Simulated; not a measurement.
# Ga3NiF, ωPBEh: a self-consistent calculation at fixed positions

Program: an electronic-structure code (development build), plane waves with its own PAW datasets. The cell is a known structure type with other elements put in, at an estimated volume. It was generated, and needn't be a real material.

## Input

Lengths are in Å, energies in eV and positions fractional. Keys for the starting density, mixing and convergence are left out.

```yaml
crystal:
  lattice:
    - [0.0, 4.07767135, 0.0]
    - [4.07767135, 0.0, 0.0]
    - [2.03883517, 2.03883517, -4.67985851]
  atoms:
    - { symbol: Ga, position: [0.75, 0.25, 0.5] }
    - { symbol: Ga, position: [0.25, 0.75, 0.5] }
    - { symbol: Ga, position: [0.429, 0.429, 0.142] }
    - { symbol: Ni, position: [0.659, 0.659, 0.682], spin: 2.0 }
    - { symbol: F, position: [0.0, 0.0, 0.0] }
kpoints:
  mp_grid: { grid: [3, 3, 2], shift: [0, 0, 0] }
magnetization:
  spin_polarized: true
scf:
  occupations: { method: fermi_dirac }
hamiltonian:
  pseudopotentials: { kind: paw }
  xc: wpbeh
basis:
  ecutwfc: 420
```

## Result

The hybrid ran on the mesh above. Its free energy and density were then corrected to a 5×5×4 mesh, by adding the change that a PBE run showed between the two meshes.

- Free energy: -17995.0563 eV per cell, -3599.0113 eV per atom (its zero depends on the PAW datasets)
- Valence electrons: 64
- k-points at the start of the run: 8
- Spin: collinear, with every site's spin moment under 0.01 μB

Electrons near each atom are the smooth valence density's integral over a sphere (radii in Å: Ga 1.40, Ni 1.38, F 0.96). The spheres may overlap, only waves up to 11 Å⁻¹ are summed, and the values aren't ionic charges.

| Atom | Electrons |
|---|---|
| Ga 1 | 12.19 |
| Ga 2 | 12.19 |
| Ga 3 | 12.10 |
| Ni 4 | 18.32 |
| F 5 | 6.64 |

Long-wave Fourier components of the smooth valence density, as its integral over the cell times exp(-iG·r), in electrons:

| h k l | d, Å | Re | Im |
|---|---|---|---|
| 0 0 1 | 4.680 | -15.1 | 6.11 |
| 0 1 0 | 3.738 | -11.0 | 8.29 |
| 0 1 1 | 3.738 | -11.0 | -8.30 |
| 1 0 0 | 3.738 | -11.0 | 8.29 |
| 1 0 1 | 3.738 | -11.0 | -8.30 |
| 1 1 1 | 2.883 | 10.1 | 0.00 |
| 1 -1 0 | 2.883 | 10.1 | 0.00 |
| 0 1 -1 | 2.478 | 15.3 | -6.10 |
| 1 0 -1 | 2.478 | 15.3 | -6.10 |
| 0 1 2 | 2.478 | 15.3 | 6.09 |
| 1 0 2 | 2.478 | 15.3 | 6.09 |
| 1 1 0 | 2.455 | 20.9 | -4.85 |
| 1 1 2 | 2.455 | 20.9 | 4.85 |
| 1 -1 1 | 2.455 | 20.9 | 4.85 |

This state isn't known to be the ground state.
